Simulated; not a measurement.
# Hg6S4Cl4, a composed functional: a self-consistent calculation at fixed positions

Program: an electronic-structure code (development build), plane waves with its own PAW datasets. The cell is a known structure type with other elements put in, at an estimated volume, with no exact symmetry. It was generated, and needn't be a real material.

## Input

Lengths are in Å, energies in eV and positions fractional. Keys for the starting density, mixing and convergence are left out.

```yaml
crystal:
  lattice:
    - [-4.27284013, 4.47987949, 4.40877093]
    - [4.37818547, -4.45768451, 4.49192129]
    - [4.34040212, 4.5252465, -4.38657494]
  atoms:
    - { symbol: Hg, position: [0.259642, 0.56446, 0.311809] }
    - { symbol: Hg, position: [0.745485, 0.938394, 0.201583] }
    - { symbol: Hg, position: [0.320264, 0.245725, 0.559142] }
    - { symbol: Hg, position: [0.201765, 0.760675, 0.951719] }
    - { symbol: Hg, position: [0.564043, 0.313472, 0.259167] }
    - { symbol: Hg, position: [0.961865, 0.185166, 0.760495] }
    - { symbol: S, position: [0.530748, 0.529055, 0.535677] }
    - { symbol: S, position: [0.5102, 0.012271, 0.962699] }
    - { symbol: S, position: [0.959861, 0.496611, 0.999367] }
    - { symbol: S, position: [0.984545, 0.954258, 0.49742] }
    - { symbol: Cl, position: [0.027783, 0.028825, 0.031076] }
    - { symbol: Cl, position: [0.507389, 0.012505, 0.490552] }
    - { symbol: Cl, position: [0.471064, 0.495604, 0.997038] }
    - { symbol: Cl, position: [0.001636, 0.492341, 0.511215] }
kpoints:
  mp_grid: { grid: [3, 3, 3], shift: [0.5, 0.0, 0.0] }
magnetization:
  spin_polarized: false
scf:
  occupations: { method: fermi_dirac }
  lower_state_search: "off"
hamiltonian:
  pseudopotentials: { kind: paw }
  xc:
    exchange: { pbe: { weight: 1.0, kappa: 0.888, mu: 0.1071 } }
    correlation: pbesol
basis:
  ecutwfc: 420
```

## Result

- Free energy: -89600.5155 eV per cell, -6400.0368 eV per atom (its zero depends on the PAW datasets)
- Energy extrapolated to zero smearing: -89600.5155 eV per cell
- Valence electrons: 172
- k-points at the start of the run: 14
- Spin: not polarised

Electrons near each atom are the smooth valence density's integral over a sphere (radii in Å: Hg 1.40, S 1.32, Cl 1.28). The spheres may overlap, only waves up to 11 Å⁻¹ are summed, and the values aren't ionic charges.

| Atom | Electrons |
|---|---|
| Hg 1 | 18.55 |
| Hg 2 | 18.57 |
| Hg 3 | 18.58 |
| Hg 4 | 18.54 |
| Hg 5 | 18.66 |
| Hg 6 | 18.68 |
| S 7 | 5.42 |
| S 8 | 5.26 |
| S 9 | 5.24 |
| S 10 | 5.40 |
| Cl 11 | 6.16 |
| Cl 12 | 6.16 |
| Cl 13 | 6.15 |
| Cl 14 | 6.15 |

Long-wave Fourier components of the smooth valence density, as its integral over the cell times exp(-iG·r), in electrons:

| h k l | d, Å | Re | Im |
|---|---|---|---|
| 1 0 0 | 6.344 | -2.95 | -20.7 |
| 0 1 -1 | 6.315 | -1.30 | 17.6 |
| 0 0 1 | 6.311 | -0.96 | -20.3 |
| 0 1 0 | 6.302 | 1.64 | -19.1 |
| 1 -1 0 | 6.216 | 2.35 | 17.5 |
| 1 0 -1 | 6.154 | 0.41 | -22.4 |
| 1 -1 1 | 4.502 | -18.1 | 4.43 |
| 1 1 -1 | 4.449 | -18.7 | -2.60 |
| 1 -1 -1 | 4.358 | -19.5 | 0.45 |
| 1 0 1 | 3.688 | 22.5 | 32.5 |
| 1 1 0 | 3.672 | 19.7 | 33.0 |
| 0 1 -2 | 3.647 | 14.2 | 32.7 |
| 0 2 -1 | 3.642 | -20.7 | 33.5 |
| 0 1 1 | 3.639 | 20.8 | 33.7 |

This state isn't known to be the ground state.
